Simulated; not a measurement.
# MgF3, PBE: a self-consistent calculation at fixed positions

Program: an electronic-structure code (development build), plane waves with its own PAW datasets. The system is an isolated atom, molecule or cluster in a periodic box.

## Input

Lengths are in Å, energies in eV and positions fractional. Keys for the starting density, mixing and convergence are left out.

```yaml
crystal:
  lattice:
    - [12.214373, 0.0, 0.0]
    - [0.0, 13.405253, 0.0]
    - [0.0, 0.0, 12.907639]
  atoms:
    - { symbol: Mg, position: [0.559140487, 0.520357282, 0.519756498] }
    - { symbol: F, position: [0.431268208, 0.550820712, 0.591895107] }
    - { symbol: F, position: [0.568731792, 0.607044277, 0.408104893] }
    - { symbol: F, position: [0.543771247, 0.392955723, 0.473150451] }
kpoints:
  mp_grid: { grid: [1, 1, 1], shift: [0.0, 0.0, 0.0] }
magnetization:
  spin_polarized: false
scf:
  occupations: { method: gaussian, width: 0.1539 }
  lower_state_search: "off"
hamiltonian:
  pseudopotentials: { kind: paw }
  xc: pbe
basis:
  ecutwfc: 420
```

## Result

- Free energy: -4347.6441 eV per cell, -1086.9110 eV per atom (its zero depends on the PAW datasets)
- Energy extrapolated to zero smearing: -4347.5679 eV per cell
- Valence electrons: 31
- k-points at the start of the run: 1
- Spin: not polarised

Electrons near each atom are the smooth valence density's integral over a sphere (radii in Å: Mg 1.40, F 0.96). The spheres may overlap, only waves up to 11 Å⁻¹ are summed, and the values aren't ionic charges.

| Atom | Electrons |
|---|---|
| Mg 1 | 9.90 |
| F 2 | 6.56 |
| F 3 | 6.57 |
| F 4 | 6.58 |

Long-wave Fourier components of the smooth valence density, as its integral over the cell times exp(-iG·r), in electrons:

| h k l | d, Å | Re | Im |
|---|---|---|---|
| 0 1 0 | 13.405 | -26.9 | 3.38 |
| 0 0 1 | 12.908 | -28.0 | -0.18 |
| 1 0 0 | 12.214 | -28.3 | 5.09 |
| 0 1 1 | 9.298 | 24.7 | -3.03 |
| 0 1 -1 | 9.298 | 24.0 | -1.57 |
| 1 1 0 | 9.029 | 24.4 | -6.87 |
| 1 -1 0 | 9.029 | 24.6 | -1.26 |
| 1 0 1 | 8.872 | 28.8 | -4.79 |
| 1 0 -1 | 8.872 | 22.3 | -5.14 |
| 1 1 1 | 7.398 | -25.2 | 7.81 |
| 1 1 -1 | 7.398 | -19.3 | 4.00 |
| 1 -1 1 | 7.398 | -24.6 | 1.59 |
| 1 -1 -1 | 7.398 | -19.8 | 2.81 |
| 0 2 0 | 6.703 | 16.8 | -6.23 |

This state isn't known to be the ground state.
